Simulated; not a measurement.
# Cr2Fe4O8, a composed functional: a self-consistent calculation at fixed positions

Program: an electronic-structure code (development build), plane waves with its own PAW datasets. The cell is a known structure type with other elements put in, at an estimated volume. It was generated, and needn't be a real material.

## Input

Lengths are in Å, energies in eV and positions fractional. Keys for the starting density, mixing and convergence are left out.

```yaml
crystal:
  lattice:
    - [0.0, 4.07285871, 4.07285871]
    - [4.07285871, 0.0, 4.07285871]
    - [4.07285871, 4.07285871, 0.0]
  atoms:
    - { symbol: Cr, position: [0.125, 0.125, 0.125] }
    - { symbol: Cr, position: [0.875, 0.875, 0.875] }
    - { symbol: Fe, position: [0.5, 0.5, 0.5] }
    - { symbol: Fe, position: [0.0, 0.5, 0.5] }
    - { symbol: Fe, position: [0.5, 0.5, 0.0] }
    - { symbol: Fe, position: [0.5, 0.0, 0.5] }
    - { symbol: O, position: [0.2613, 0.2613, 0.2613] }
    - { symbol: O, position: [0.2839, 0.7387, 0.7387] }
    - { symbol: O, position: [0.2613, 0.2613, 0.7161] }
    - { symbol: O, position: [0.7387, 0.2839, 0.7387] }
    - { symbol: O, position: [0.7161, 0.2613, 0.2613] }
    - { symbol: O, position: [0.7387, 0.7387, 0.7387] }
    - { symbol: O, position: [0.2613, 0.7161, 0.2613] }
    - { symbol: O, position: [0.7387, 0.7387, 0.2839] }
kpoints:
  mp_grid: { grid: [4, 4, 4], shift: [0.0, 0.0, 0.0] }
magnetization:
  spin_polarized: false
scf:
  occupations: { method: fermi_dirac }
  lower_state_search: "off"
hamiltonian:
  pseudopotentials: { kind: paw }
  xc: { exchange: { pbe: 0.23, slater: 0.77 }, correlation: pbe }
basis:
  ecutwfc: 420
```

## Result

- Free energy: -28694.5422 eV per cell, -2049.6102 eV per atom (its zero depends on the PAW datasets)
- Energy extrapolated to zero smearing: -28694.1851 eV per cell
- Valence electrons: 140
- k-points at the start of the run: 8
- Spin: not polarised

Electrons near each atom are the smooth valence density's integral over a sphere (radii in Å: Cr 1.40, Fe 1.40, O 0.95). The spheres may overlap, only waves up to 11 Å⁻¹ are summed, and the values aren't ionic charges.

| Atom | Electrons |
|---|---|
| Cr 1 | 13.99 |
| Cr 2 | 13.99 |
| Fe 3 | 16.78 |
| Fe 4 | 16.78 |
| Fe 5 | 16.78 |
| Fe 6 | 16.78 |
| O 7 | 5.68 |
| O 8 | 5.68 |
| O 9 | 5.68 |
| O 10 | 5.68 |
| O 11 | 5.68 |
| O 12 | 5.68 |
| O 13 | 5.68 |
| O 14 | 5.68 |

Long-wave Fourier components of the smooth valence density, as its integral over the cell times exp(-iG·r), in electrons:

| h k l | d, Å | Re | Im |
|---|---|---|---|
| 0 0 1 | 4.703 | -15.5 | 0.00 |
| 0 1 0 | 4.703 | -15.5 | 0.00 |
| 1 0 0 | 4.703 | -15.5 | 0.00 |
| 1 1 1 | 4.703 | 15.5 | 0.00 |
| 1 2 1 | 2.880 | -18.7 | 0.00 |
| 2 1 1 | 2.880 | -18.7 | 0.00 |
| 0 1 -1 | 2.880 | 18.7 | 0.00 |
| 1 0 -1 | 2.880 | 18.7 | 0.00 |
| 1 1 2 | 2.880 | -18.7 | 0.00 |
| 1 -1 0 | 2.880 | 18.7 | 0.00 |
| 1 1 -1 | 2.456 | 30.4 | 0.00 |
| 1 2 0 | 2.456 | -30.4 | 0.00 |
| 1 2 2 | 2.456 | -30.4 | 0.00 |
| 2 1 0 | 2.456 | -30.4 | 0.00 |

This state isn't known to be the ground state.
